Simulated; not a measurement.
# WCl6, r2SCAN: a self-consistent calculation at fixed positions

Program: an electronic-structure code (development build), plane waves with its own PAW datasets. The cell matches entry 1537510 of the Crystallography Open Database, at 1.033 times its volume per atom.

## Input

Lengths are in Å, energies in eV and positions fractional. Keys for the starting density, mixing and convergence are left out.

```yaml
crystal:
  lattice:
    - [3.077176, 5.329823, 0.0]
    - [-3.077176, 5.329823, 0.0]
    - [-3.077176, 1.776604, 5.620598]
  atoms:
    - { symbol: W, position: [0.0, 0.0, 0.0] }
    - { symbol: Cl, position: [0.375, 0.84, 0.24] }
    - { symbol: Cl, position: [0.785, 0.135, 0.24] }
    - { symbol: Cl, position: [0.08, 0.545, 0.24] }
    - { symbol: Cl, position: [0.625, 0.16, 0.76] }
    - { symbol: Cl, position: [0.215, 0.865, 0.76] }
    - { symbol: Cl, position: [0.92, 0.455, 0.76] }
kpoints:
  mp_grid: { grid: [4, 4, 3], shift: [0.0, 0.0, 0.0] }
magnetization:
  spin_polarized: false
scf:
  occupations: { method: fermi_dirac }
  lower_state_search: "off"
hamiltonian:
  pseudopotentials: { kind: paw }
  xc: r2scan
basis:
  ecutwfc: 500
```

## Result

- Free energy: -16905.6682 eV per cell, -2415.0955 eV per atom (its zero depends on the PAW datasets)
- Energy extrapolated to zero smearing: -16905.6682 eV per cell
- Valence electrons: 56
- k-points at the start of the run: 26
- Spin: not polarised

Electrons near each atom are the smooth valence density's integral over a sphere (radii in Å: W 1.40, Cl 1.28). The spheres may overlap, only waves up to 11 Å⁻¹ are summed, and the values aren't ionic charges.

| Atom | Electrons |
|---|---|
| W 1 | 12.67 |
| Cl 2 | 6.27 |
| Cl 3 | 6.27 |
| Cl 4 | 6.27 |
| Cl 5 | 6.27 |
| Cl 6 | 6.27 |
| Cl 7 | 6.27 |

Long-wave Fourier components of the smooth valence density, as its integral over the cell times exp(-iG·r), in electrons:

| h k l | d, Å | Re | Im |
|---|---|---|---|
| 0 0 1 | 5.621 | 13.3 | 0.00 |
| 0 1 1 | 5.082 | 14.8 | 0.00 |
| 1 0 0 | 5.082 | 14.8 | 0.00 |
| 1 1 0 | 5.082 | 14.8 | 0.00 |
| 0 1 0 | 4.505 | 12.3 | 0.00 |
| 1 0 -1 | 4.505 | 12.3 | 0.00 |
| 1 1 1 | 4.505 | 12.3 | 0.00 |
| 0 1 2 | 3.306 | 6.28 | 0.00 |
| 1 0 1 | 3.306 | 6.28 | 0.00 |
| 1 1 -1 | 3.306 | 6.28 | 0.00 |
| 1 -1 -1 | 3.077 | -2.71 | 0.00 |
| 1 2 1 | 3.077 | -2.71 | 0.00 |
| 2 1 0 | 3.077 | -2.71 | 0.00 |
| 0 1 -1 | 2.850 | 4.29 | 0.00 |

This state isn't known to be the ground state.
